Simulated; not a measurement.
# O4Li2Cr2, a composed functional +U: a self-consistent calculation at fixed positions

Program: an electronic-structure code (development build), plane waves with its own PAW datasets. The cell is strained, with displaced atoms. It was generated, and needn't be a real material.

## Input

Lengths are in Å, energies in eV and positions fractional. Keys for the starting density, mixing and convergence are left out.

```yaml
crystal:
  lattice:
    - [4.166245, 2.453463, 0.034029]
    - [-1.367203, 2.416146, -0.006799]
    - [0.023078, -1.610455, 4.640742]
  atoms:
    - { symbol: O, position: [0.165508, 0.41911, 0.728548] }
    - { symbol: O, position: [0.600353, 0.761299, 0.677391] }
    - { symbol: O, position: [0.382081, 0.121078, 0.275732] }
    - { symbol: O, position: [0.868303, 0.625973, 0.24154] }
    - { symbol: Li, position: [0.019581, 0.16947, 0.02764] }
    - { symbol: Li, position: [0.500053, 0.478795, 0.046702] }
    - { symbol: Cr, position: [0.215036, 0.744871, 0.469052], spin: 3.0 }
    - { symbol: Cr, position: [0.753955, 0.205468, 0.465696], spin: -3.0 }
kpoints:
  mp_grid: { grid: [4, 7, 4], shift: [0.0, 0.5, 0.0] }
magnetization:
  spin_polarized: true
scf:
  occupations: { method: fermi_dirac }
hamiltonian:
  pseudopotentials: { kind: paw }
  xc: { exchange: r2scan, correlation: pbesol }
  hubbard:
    projectors: all-electron-ortho-atomic
    sites: [{ species: Cr, l: d, u_eff: 2.43 }]
basis:
  ecutwfc: 500
```

## Result

- Free energy: -9467.2879 eV per cell, -1183.4110 eV per atom (its zero depends on the PAW datasets)
- Energy extrapolated to zero smearing: -9467.2879 eV per cell
- Valence electrons: 58
- k-points at the start of the run: 58
- Spin: collinear
- Total spin moment of the cell: about 0.0 μB

Electrons near each atom are the smooth valence density's integral over a sphere (radii in Å: O 0.95, Li 1.40, Cr 1.40). The spheres may overlap, only waves up to 11 Å⁻¹ are summed, and the values aren't ionic charges. The spin moments are the program's own, from other spheres that don't overlap.

| Atom | Electrons | Spin moment, μB |
|---|---|---|
| O 1 | 5.87 | 0.05 |
| O 2 | 5.87 | -0.02 |
| O 3 | 5.99 | 0.02 |
| O 4 | 6.06 | -0.01 |
| Li 5 | 4.50 | 0.00 |
| Li 6 | 4.20 | 0.00 |
| Cr 7 | 15.21 | 2.18 |
| Cr 8 | 14.99 | -2.20 |

Long-wave Fourier components of the smooth valence density, as the integral over the cell of the density times exp(-iG·r), in electrons:

| h k l | d, Å | Re | Im |
|---|---|---|---|
| 1 0 0 | 4.774 | 0.78 | -1.17 |
| 0 0 1 | 4.643 | -21.6 | -6.19 |
| 1 0 -1 | 3.626 | -2.39 | 0.67 |
| 1 0 1 | 3.094 | 1.82 | -1.43 |
| 0 1 -1 | 2.663 | -1.13 | 0.44 |
| 0 1 0 | 2.656 | -2.11 | 0.81 |
| 1 1 -1 | 2.388 | -12.1 | -2.64 |
| 2 0 0 | 2.387 | -12.4 | -2.68 |
| 1 -1 0 | 2.350 | -10.6 | 1.38 |
| 0 0 2 | 2.321 | 3.99 | 1.54 |
| 1 1 0 | 2.292 | 4.07 | 1.50 |
| 2 0 -1 | 2.273 | 4.03 | 2.56 |
| 1 -1 1 | 2.268 | 2.83 | 2.89 |
| 1 0 -2 | 2.230 | 0.49 | -0.58 |

This state isn't known to be the ground state.
